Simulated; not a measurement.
# ScSi2Au2Te2Ga2Fe4, revPBE: a self-consistent calculation at fixed positions

Program: an electronic-structure code (development build), plane waves with its own PAW datasets. The cell is a stack of two films. It was generated, and needn't be a real material.

## Input

Lengths are in Å, energies in eV and positions fractional. Keys for the starting density, mixing and convergence are left out.

```yaml
crystal:
  lattice:
    - [5.254775, 0.045529, 0.074891]
    - [1.984403, 3.893405, -0.067438]
    - [0.166154, -0.276862, 11.216838]
  atoms:
    - { symbol: Sc, position: [0.923493, 0.31253, 0.179927] }
    - { symbol: Si, position: [0.275577, 0.631757, 0.323802] }
    - { symbol: Si, position: [0.582694, 0.987758, 0.039028] }
    - { symbol: Au, position: [0.502629, 0.031447, 0.272475] }
    - { symbol: Au, position: [0.349573, 0.603522, 0.088258] }
    - { symbol: Te, position: [0.484869, 0.845386, 0.55478] }
    - { symbol: Te, position: [0.82875, 0.166164, 0.854933] }
    - { symbol: Ga, position: [0.81723, 0.17884, 0.403381] }
    - { symbol: Ga, position: [0.14607, 0.515227, 0.706855] }
    - { symbol: Fe, position: [0.149512, 0.514842, 0.475239] }
    - { symbol: Fe, position: [0.493712, 0.835977, 0.777387] }
    - { symbol: Fe, position: [0.817282, 0.171224, 0.630217] }
    - { symbol: Fe, position: [0.162814, 0.505258, 0.923964] }
kpoints:
  mp_grid: { grid: [4, 5, 2], shift: [0.0, 0.0, 0.0] }
magnetization:
  spin_polarized: false
scf:
  occupations: { method: fermi_dirac }
  lower_state_search: "off"
hamiltonian:
  pseudopotentials: { kind: paw }
  xc: revpbe
basis:
  ecutwfc: 420
```

## Result

- Free energy: -69210.4880 eV per cell, -5323.8837 eV per atom (its zero depends on the PAW datasets)
- Energy extrapolated to zero smearing: -69210.1991 eV per cell
- Valence electrons: 179
- k-points at the start of the run: 22
- Spin: not polarised

Electrons near each atom are the smooth valence density's integral over a sphere (radii in Å: Sc 1.40, Si 1.40, Au 1.40, Te 1.40, Ga 1.40, Fe 1.40). The spheres may overlap, only waves up to 11 Å⁻¹ are summed, and the values aren't ionic charges.

| Atom | Electrons |
|---|---|
| Sc 1 | 9.45 |
| Si 2 | 4.03 |
| Si 3 | 3.36 |
| Au 4 | 18.10 |
| Au 5 | 18.19 |
| Te 6 | 14.10 |
| Te 7 | 14.12 |
| Ga 8 | 12.17 |
| Ga 9 | 12.01 |
| Fe 10 | 15.83 |
| Fe 11 | 15.41 |
| Fe 12 | 15.52 |
| Fe 13 | 15.77 |

Long-wave Fourier components of the smooth valence density, as its integral over the cell times exp(-iG·r), in electrons:

| h k l | d, Å | Re | Im |
|---|---|---|---|
| 0 0 1 | 11.203 | -8.94 | 12.3 |
| 0 0 2 | 5.601 | -4.70 | -0.14 |
| 1 0 0 | 4.657 | -7.37 | -9.32 |
| 1 0 1 | 4.376 | -5.71 | -2.27 |
| 1 0 -1 | 4.228 | 1.06 | -23.2 |
| 1 1 0 | 4.033 | 4.75 | 13.0 |
| 0 1 0 | 3.873 | -6.53 | -7.04 |
| 1 1 -1 | 3.807 | 6.03 | 1.14 |
| 1 1 1 | 3.783 | 8.47 | 5.72 |
| 0 0 3 | 3.734 | -11.7 | 0.74 |
| 0 1 -1 | 3.717 | -7.78 | 8.70 |
| 1 0 2 | 3.670 | 8.91 | -5.39 |
| 0 1 1 | 3.605 | -22.6 | 2.58 |
| 1 0 -2 | 3.499 | 17.5 | -24.1 |

This state isn't known to be the ground state.
